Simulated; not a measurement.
# NdP, a composed functional: a self-consistent calculation at fixed positions

Program: an electronic-structure code (development build), plane waves with its own PAW datasets. The cell is a known structure type with other elements put in, at an estimated volume. It was generated, and needn't be a real material.

## Input

Lengths are in Å, energies in eV and positions fractional. Keys for the starting density, mixing and convergence are left out.

```yaml
crystal:
  lattice:
    - [0.0, 2.961115, 2.961115]
    - [2.961115, 0.0, 2.961115]
    - [2.961115, 2.961115, 0.0]
  atoms:
    - { symbol: Nd, position: [0.0, 0.0, 0.0] }
    - { symbol: P, position: [0.5, 0.5, 0.5] }
kpoints:
  mp_grid: { grid: [3, 3, 3], shift: [0, 0, 0] }
magnetization:
  spin_polarized: false
scf:
  occupations: { method: fermi_dirac }
hamiltonian:
  pseudopotentials: { kind: paw }
  xc:
    exchange: pbe
    correlation: pbe
    exx: [{ coeff: 0.316, omega: 0.839 }, { coeff: 0.044 }]
basis:
  ecutwfc: 420
```

## Result

The hybrid ran on the mesh above. Its free energy and density were then corrected to a 5×5×5 mesh, by adding the change that a PBE run showed between the two meshes.

- Free energy: -8090.0791 eV per cell, -4045.0395 eV per atom (its zero depends on the PAW datasets)
- Valence electrons: 19
- Spin: not polarised

Electrons near each atom are the smooth valence density's integral over a sphere (radii in Å: Nd 1.40, P 1.39). The spheres may overlap, only waves up to 11 Å⁻¹ are summed, and the values aren't ionic charges.

| Atom | Electrons |
|---|---|
| Nd 1 | 11.41 |
| P 2 | 4.55 |

Long-wave Fourier components of the smooth valence density, as its integral over the cell times exp(-iG·r), in electrons:

| h k l | d, Å | Re | Im |
|---|---|---|---|
| 0 1 0 | 3.419 | 5.14 | 0.00 |
| 1 0 0 | 3.419 | 5.14 | 0.00 |
| 0 0 1 | 3.419 | 5.13 | 0.00 |
| 1 1 1 | 3.419 | 5.14 | 0.00 |
| 0 1 1 | 2.961 | 8.13 | 0.00 |
| 1 0 1 | 2.961 | 8.13 | 0.00 |
| 1 1 0 | 2.961 | 8.13 | 0.00 |
| 0 1 -1 | 2.094 | 3.92 | 0.00 |
| 1 0 -1 | 2.094 | 3.92 | 0.00 |
| 1 1 2 | 2.094 | 3.92 | 0.00 |
| 1 2 1 | 2.094 | 3.91 | 0.00 |
| 1 -1 0 | 2.094 | 3.91 | 0.00 |
| 2 1 1 | 2.094 | 3.91 | 0.00 |
| 0 2 1 | 1.786 | 2.29 | 0.00 |

A later search on this cell and these settings reached a lower state, so the state above isn't the ground state.
